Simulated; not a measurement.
# Cr4O4Ba4, PBE +U: a self-consistent calculation at fixed positions

Program: an electronic-structure code (development build), plane waves with its own PAW datasets. The cell is a known structure type with other elements put in, at an estimated volume. It was generated, and needn't be a real material.

## Input

Lengths are in Å, energies in eV and positions fractional. Keys for the starting density, mixing and convergence are left out.

```yaml
crystal:
  lattice:
    - [0.0, 0.0, 5.43869671]
    - [4.67387977, -4.67387977, 2.71934836]
    - [4.67387977, 4.67387977, -2.71934836]
  atoms:
    - { symbol: Cr, position: [0.1398, 0.0, 0.2796] }
    - { symbol: Cr, position: [0.1398, 0.7204, 0.0] }
    - { symbol: Cr, position: [0.8602, 0.0, 0.7204] }
    - { symbol: Cr, position: [0.8602, 0.2796, 0.0] }
    - { symbol: O, position: [0.0, 0.2788, 0.2788] }
    - { symbol: O, position: [0.2788, 0.7212, 0.2788] }
    - { symbol: O, position: [0.0, 0.7212, 0.7212] }
    - { symbol: O, position: [0.7212, 0.2788, 0.7212] }
    - { symbol: Ba, position: [0.5, 0.6866, 0.6866] }
    - { symbol: Ba, position: [0.1866, 0.3134, 0.6866] }
    - { symbol: Ba, position: [0.5, 0.3134, 0.3134] }
    - { symbol: Ba, position: [0.8134, 0.6866, 0.3134] }
kpoints:
  mp_grid: { grid: [4, 3, 3], shift: [0.0, 0.0, 0.0] }
magnetization:
  spin_polarized: true
scf:
  occupations: { method: fermi_dirac }
hamiltonian:
  pseudopotentials: { kind: paw }
  xc: pbe
  hubbard:
    projectors: all-electron-ortho-atomic
    sites: [{ species: Cr, l: d, u: 6.68, j: 0.55 }]
basis:
  ecutwfc: 420
```

## Result

- Free energy: -39571.6699 eV per cell, -3297.6392 eV per atom (its zero depends on the PAW datasets)
- Energy extrapolated to zero smearing: -39571.6220 eV per cell
- Valence electrons: 120
- k-points at the start of the run: 19 (the crystal's symmetry wasn't imposed)
- Spin: collinear
- Total spin moment of the cell: about 0.0 μB

Electrons near each atom are the smooth valence density's integral over a sphere (radii in Å: Cr 1.40, O 0.95, Ba 1.40). The spheres may overlap, only waves up to 11 Å⁻¹ are summed, and the values aren't ionic charges. The spin moments are the program's own, from other spheres that don't overlap.

| Atom | Electrons | Spin moment, μB |
|---|---|---|
| Cr 1 | 13.94 | -2.89 |
| Cr 2 | 13.94 | -2.89 |
| Cr 3 | 13.94 | 2.89 |
| Cr 4 | 13.94 | 2.89 |
| O 5 | 5.83 | 0.00 |
| O 6 | 5.83 | 0.05 |
| O 7 | 5.83 | 0.00 |
| O 8 | 5.83 | -0.05 |
| Ba 9 | 7.48 | 0.00 |
| Ba 10 | 7.48 | 0.01 |
| Ba 11 | 7.48 | 0.00 |
| Ba 12 | 7.48 | -0.01 |

Long-wave Fourier components of the smooth valence density, as its integral over the cell times exp(-iG·r), in electrons:

| h k l | d, Å | Re | Im |
|---|---|---|---|
| 0 0 1 | 6.610 | 4.63 | 0.00 |
| 0 1 0 | 6.610 | 4.63 | 0.00 |
| 1 1 -1 | 4.701 | 31.1 | 0.00 |
| 1 0 -1 | 4.701 | 31.1 | 0.00 |
| 1 1 0 | 4.701 | 31.1 | 0.00 |
| 1 0 0 | 4.701 | 31.1 | 0.00 |
| 0 1 1 | 4.674 | -4.31 | 0.00 |
| 0 1 -1 | 4.674 | -4.25 | 0.00 |
| 1 1 -2 | 3.314 | -6.56 | 0.00 |
| 1 2 -1 | 3.314 | -6.56 | 0.00 |
| 1 0 -2 | 3.314 | -6.59 | 0.00 |
| 1 2 0 | 3.314 | -6.59 | 0.00 |
| 1 1 1 | 3.314 | -6.59 | 0.00 |
| 1 -1 -1 | 3.314 | -6.59 | 0.00 |

This state isn't known to be the ground state.
